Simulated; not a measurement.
# Ge4Lu4Ti4, LDA +U: a self-consistent calculation at fixed positions

Program: an electronic-structure code (development build), plane waves with its own PAW datasets. The cell is a known structure type with other elements put in, at an estimated volume. It was generated, and needn't be a real material.

## Input

Lengths are in Å, energies in eV and positions fractional. Keys for the starting density, mixing and convergence are left out.

```yaml
crystal:
  lattice:
    - [4.00950743, 4.00950743, 0.0]
    - [0.0, 4.00950743, 7.54666135]
    - [4.00950743, 0.0, 7.54666135]
  atoms:
    - { symbol: Ge, position: [0.1235, 0.1265, 0.1265] }
    - { symbol: Ge, position: [0.6235, 0.6265, 0.6265] }
    - { symbol: Ge, position: [0.3765, 0.3735, 0.3735] }
    - { symbol: Ge, position: [0.8765, 0.8735, 0.8735] }
    - { symbol: Lu, position: [0.421, 0.829, 0.829] }
    - { symbol: Lu, position: [0.921, 0.329, 0.329] }
    - { symbol: Lu, position: [0.079, 0.671, 0.671] }
    - { symbol: Lu, position: [0.579, 0.171, 0.171] }
    - { symbol: Ti, position: [0.0, 0.25, 0.75], spin: 1.0 }
    - { symbol: Ti, position: [0.5, 0.75, 0.25], spin: -1.0 }
    - { symbol: Ti, position: [0.0, 0.75, 0.25], spin: 1.0 }
    - { symbol: Ti, position: [0.5, 0.25, 0.75], spin: -1.0 }
kpoints:
  mp_grid: { grid: [4, 4, 4], shift: [0.0, 0.0, 0.0] }
magnetization:
  spin_polarized: true
scf:
  occupations: { method: fermi_dirac }
hamiltonian:
  pseudopotentials: { kind: paw }
  xc: lda
  hubbard:
    projectors: all-electron-ortho-atomic
    sites: [{ species: Ti, l: d, u_eff: 1.44 }]
basis:
  ecutwfc: 420
```

## Result

- Free energy: -84638.8605 eV per cell, -7053.2384 eV per atom (its zero depends on the PAW datasets)
- Energy extrapolated to zero smearing: -84638.6961 eV per cell
- Valence electrons: 204
- k-points at the start of the run: 36 (the crystal's symmetry wasn't imposed)
- Spin: collinear

Electrons near each atom are the smooth valence density's integral over a sphere (radii in Å: Ge 1.40, Lu 1.40, Ti 1.40). The spheres may overlap, only waves up to 11 Å⁻¹ are summed, and the values aren't ionic charges. The spin moments are the program's own, from other spheres that don't overlap.

| Atom | Electrons | Spin moment, μB |
|---|---|---|
| Ge 1 | 13.18 | 0.00 |
| Ge 2 | 13.18 | 0.00 |
| Ge 3 | 13.18 | 0.00 |
| Ge 4 | 13.18 | 0.00 |
| Lu 5 | 22.89 | 0.00 |
| Lu 6 | 22.89 | 0.00 |
| Lu 7 | 22.89 | 0.00 |
| Lu 8 | 22.89 | 0.00 |
| Ti 9 | 10.91 | 0.70 |
| Ti 10 | 10.91 | -0.70 |
| Ti 11 | 10.90 | 0.00 |
| Ti 12 | 10.90 | 0.00 |

Long-wave Fourier components of the smooth valence density, as its integral over the cell times exp(-iG·r), in electrons:

| h k l | d, Å | Re | Im |
|---|---|---|---|
| 0 1 1 | 7.547 | -7.93 | 0.00 |
| 0 2 2 | 3.773 | -40.8 | 0.00 |
| 1 2 1 | 3.541 | 20.4 | -0.01 |
| 1 0 -1 | 3.541 | -20.4 | -0.01 |
| 1 1 2 | 3.541 | 20.4 | 0.01 |
| 1 -1 0 | 3.541 | -20.4 | 0.01 |
| 0 1 -1 | 2.835 | 76.4 | 0.00 |
| 2 1 1 | 2.835 | -76.4 | 0.00 |
| 1 -2 -1 | 2.748 | 57.9 | 0.02 |
| 1 2 3 | 2.748 | -57.9 | 0.02 |
| 1 3 2 | 2.748 | -57.9 | -0.02 |
| 1 -1 -2 | 2.748 | 57.9 | -0.02 |
| 0 0 2 | 2.654 | -61.4 | 0.00 |
| 0 2 0 | 2.654 | -61.4 | 0.00 |

This state isn't known to be the ground state.
